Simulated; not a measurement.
# Sb2O8Ni4N, PBE: a self-consistent calculation at fixed positions

Program: an electronic-structure code (development build), plane waves with its own PAW datasets. The cell is a crystal's, with a point defect. It was generated, and needn't be a real material.

## Input

Lengths are in Å, energies in eV and positions fractional. Keys for the starting density, mixing and convergence are left out.

```yaml
crystal:
  lattice:
    - [0.00446, 4.307763, 4.338606]
    - [4.329267, -0.008193, 4.351259]
    - [4.327222, 4.318371, -0.006148]
  atoms:
    - { symbol: Sb, position: [0.007452, 0.990514, 0.997952] }
    - { symbol: Sb, position: [0.24547, 0.246194, 0.244818] }
    - { symbol: O, position: [0.372197, 0.378715, 0.366967] }
    - { symbol: O, position: [0.38218, 0.876599, 0.8669] }
    - { symbol: O, position: [0.399857, 0.349365, 0.879158] }
    - { symbol: O, position: [0.866553, 0.38469, 0.875828] }
    - { symbol: O, position: [0.883213, 0.377022, 0.364234] }
    - { symbol: O, position: [0.860781, 0.875616, 0.883159] }
    - { symbol: O, position: [0.364238, 0.875581, 0.376561] }
    - { symbol: O, position: [0.876697, 0.865615, 0.384839] }
    - { symbol: Ni, position: [0.631416, 0.63027, 0.623639] }
    - { symbol: Ni, position: [0.123878, 0.623291, 0.635899] }
    - { symbol: Ni, position: [0.628426, 0.618171, 0.132502] }
    - { symbol: Ni, position: [0.62743, 0.1117, 0.627661] }
    - { symbol: "N", position: [0.200221, 0.636664, 0.936687] }
kpoints:
  mp_grid: { grid: [4, 4, 4], shift: [0.5, 0.5, 0.0] }
magnetization:
  spin_polarized: false
scf:
  occupations: { method: fermi_dirac }
  lower_state_search: "off"
hamiltonian:
  pseudopotentials: { kind: paw }
  xc: pbe
basis:
  ecutwfc: 420
```

## Result

- Free energy: -41232.0104 eV per cell, -2748.8007 eV per atom (its zero depends on the PAW datasets)
- Energy extrapolated to zero smearing: -41231.6825 eV per cell
- Valence electrons: 155
- k-points at the start of the run: 32
- Spin: not polarised

Electrons near each atom are the smooth valence density's integral over a sphere (radii in Å: Sb 1.40, O 0.95, Ni 1.38, N 1.02). The spheres may overlap, only waves up to 11 Å⁻¹ are summed, and the values aren't ionic charges.

| Atom | Electrons |
|---|---|
| Sb 1 | 14.18 |
| Sb 2 | 14.52 |
| O 3 | 5.70 |
| O 4 | 5.74 |
| O 5 | 5.79 |
| O 6 | 5.68 |
| O 7 | 5.78 |
| O 8 | 5.74 |
| O 9 | 5.74 |
| O 10 | 5.71 |
| Ni 11 | 17.46 |
| Ni 12 | 17.48 |
| Ni 13 | 17.44 |
| Ni 14 | 17.47 |
| N 15 | 4.91 |

Long-wave Fourier components of the smooth valence density, as its integral over the cell times exp(-iG·r), in electrons:

| h k l | d, Å | Re | Im |
|---|---|---|---|
| 0 1 0 | 5.009 | -12.5 | 15.5 |
| 0 0 1 | 5.006 | -5.91 | 12.6 |
| 1 1 1 | 4.996 | -10.9 | -7.02 |
| 1 0 0 | 4.990 | -8.86 | 7.92 |
| 1 1 0 | 4.348 | -1.02 | 3.06 |
| 0 1 1 | 4.326 | -6.00 | 2.15 |
| 1 0 1 | 4.317 | 1.40 | -4.10 |
| 0 1 -1 | 3.070 | 16.8 | -0.51 |
| 1 2 1 | 3.069 | 14.8 | -0.30 |
| 1 0 -1 | 3.064 | 17.6 | -3.51 |
| 2 1 1 | 3.057 | 20.9 | 2.71 |
| 1 1 2 | 3.057 | 16.9 | 6.06 |
| 1 -1 0 | 3.055 | 14.1 | -0.81 |
| 1 2 0 | 2.623 | 21.6 | 26.7 |

This state isn't known to be the ground state.
